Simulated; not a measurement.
# Br2O2Ho2, revPBE: a self-consistent calculation at fixed positions

Program: an electronic-structure code (development build), plane waves with its own PAW datasets. The cell is a known structure type with other elements put in, then strained and with its atoms displaced. It was generated, and needn't be a real material.

## Input

Lengths are in Å, energies in eV and positions fractional. Keys for the starting density, mixing and convergence are left out.

```yaml
crystal:
  lattice:
    - [3.806482, -0.035947, 0.004409]
    - [-0.035947, 3.962781, 0.11072]
    - [0.008834, 0.221832, 7.748743]
  atoms:
    - { symbol: Br, position: [0.516914, 0.995682, 0.656169] }
    - { symbol: Br, position: [0.002992, 0.495594, 0.346121] }
    - { symbol: O, position: [0.013297, 0.989829, 0.002398] }
    - { symbol: O, position: [0.481245, 0.498267, 0.006042] }
    - { symbol: Ho, position: [0.512018, 0.003866, 0.135095] }
    - { symbol: Ho, position: [0.023381, 0.494337, 0.836397] }
kpoints:
  mp_grid: { grid: [5, 5, 3], shift: [0.5, 0.5, 0.5] }
magnetization:
  spin_polarized: false
scf:
  occupations: { method: fermi_dirac }
  lower_state_search: "off"
hamiltonian:
  pseudopotentials: { kind: paw }
  xc: revpbe
total_charge: -2
basis:
  ecutwfc: 420
```

## Result

- Free energy: -29350.8644 eV per cell, -4891.8107 eV per atom (its zero depends on the PAW datasets)
- Energy extrapolated to zero smearing: -29350.2172 eV per cell
- Valence electrons: 70
- k-points at the start of the run: 38
- Spin: not polarised

Electrons near each atom are the smooth valence density's integral over a sphere (radii in Å: Br 1.40, O 0.95, Ho 1.40). The spheres may overlap, only waves up to 11 Å⁻¹ are summed, and the values aren't ionic charges.

| Atom | Electrons |
|---|---|
| Br 1 | 6.31 |
| Br 2 | 6.28 |
| O 3 | 5.81 |
| O 4 | 5.80 |
| Ho 5 | 19.51 |
| Ho 6 | 19.35 |

Long-wave Fourier components of the smooth valence density, as its integral over the cell times exp(-iG·r), in electrons:

| h k l | d, Å | Re | Im |
|---|---|---|---|
| 0 0 1 | 7.739 | 27.6 | 1.78 |
| 0 1 0 | 3.958 | -0.04 | -0.67 |
| 0 0 2 | 3.870 | -2.09 | -2.21 |
| 1 0 0 | 3.806 | -0.05 | -1.78 |
| 0 1 1 | 3.607 | 2.28 | -18.4 |
| 0 1 -1 | 3.445 | 2.19 | 17.7 |
| 1 0 1 | 3.420 | 0.06 | 16.4 |
| 1 0 -1 | 3.411 | -4.54 | -19.5 |
| 0 1 2 | 2.849 | 4.69 | -29.1 |
| 1 -1 0 | 2.769 | -22.0 | 3.28 |
| 1 1 0 | 2.718 | -21.6 | 3.31 |
| 1 0 2 | 2.718 | -1.37 | 28.3 |
| 1 0 -2 | 2.709 | -7.04 | -28.6 |
| 0 1 -2 | 2.692 | 4.05 | 28.4 |

This state isn't known to be the ground state.
